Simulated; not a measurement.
# Li3TbBi2Ge2W, r2SCAN: a self-consistent calculation at fixed positions

Program: an electronic-structure code (development build), plane waves with its own PAW datasets. The cell is a stack of two films. It was generated, and needn't be a real material.

## Input

Lengths are in Å, energies in eV and positions fractional. Keys for the starting density, mixing and convergence are left out.

```yaml
crystal:
  lattice:
    - [3.957177, -0.006771, -0.012731]
    - [1.971407, 4.19178, -0.020619]
    - [-0.035793, -0.037795, 11.105407]
  atoms:
    - { symbol: Li, position: [0.636168, 0.019485, 0.377128] }
    - { symbol: Li, position: [0.950294, 0.329503, 0.163862] }
    - { symbol: Li, position: [0.27701, 0.671417, 0.280583] }
    - { symbol: Tb, position: [0.300921, 0.660289, 0.639595] }
    - { symbol: Bi, position: [0.681575, 0.990943, 0.093117] }
    - { symbol: Bi, position: [0.004106, 0.305051, 0.441041] }
    - { symbol: Ge, position: [0.832899, 0.555281, 0.791681] }
    - { symbol: Ge, position: [0.007164, 0.014386, 0.875366] }
    - { symbol: W, position: [0.291208, 0.433053, 0.954066] }
kpoints:
  mp_grid: { grid: [5, 4, 2], shift: [0.0, 0.5, 0.5] }
magnetization:
  spin_polarized: false
scf:
  occupations: { method: methfessel_paxton, width: 0.1587 }
hamiltonian:
  pseudopotentials: { kind: paw }
  xc: r2scan
basis:
  ecutwfc: 500
```

## Result

- Free energy: -54390.4325 eV per cell, -6043.3814 eV per atom (its zero depends on the PAW datasets)
- Energy extrapolated to zero smearing: -54390.4368 eV per cell
- Valence electrons: 100
- k-points at the start of the run: 20
- Spin: not polarised

Electrons near each atom are the smooth valence density's integral over a sphere (radii in Å: Li 1.40, Tb 1.40, Bi 1.40, Ge 1.40, W 1.40). The spheres may overlap, only waves up to 11 Å⁻¹ are summed, and the values aren't ionic charges.

| Atom | Electrons |
|---|---|
| Li 1 | 3.08 |
| Li 2 | 3.02 |
| Li 3 | 2.57 |
| Tb 4 | 16.87 |
| Bi 5 | 13.16 |
| Bi 6 | 13.08 |
| Ge 7 | 13.35 |
| Ge 8 | 13.17 |
| W 9 | 12.53 |

Long-wave Fourier components of the smooth valence density, as its integral over the cell times exp(-iG·r), in electrons:

| h k l | d, Å | Re | Im |
|---|---|---|---|
| 0 0 1 | 11.105 | 11.7 | 20.1 |
| 0 0 2 | 5.553 | 6.44 | 7.42 |
| 0 1 0 | 4.195 | -9.07 | 1.14 |
| 0 1 -1 | 3.933 | 25.3 | 11.9 |
| 0 1 1 | 3.916 | -2.59 | -17.1 |
| 0 0 3 | 3.702 | -3.45 | -4.92 |
| 1 0 0 | 3.584 | 15.4 | -3.66 |
| 1 1 0 | 3.574 | 6.16 | 3.31 |
| 1 0 -1 | 3.413 | -7.73 | 1.44 |
| 1 1 -1 | 3.411 | -8.37 | 4.03 |
| 1 0 1 | 3.408 | 6.91 | 15.5 |
| 1 1 1 | 3.394 | 0.04 | 26.7 |
| 0 1 -2 | 3.358 | -9.79 | -14.9 |
| 0 1 2 | 3.336 | 21.6 | -14.4 |

This state isn't known to be the ground state.
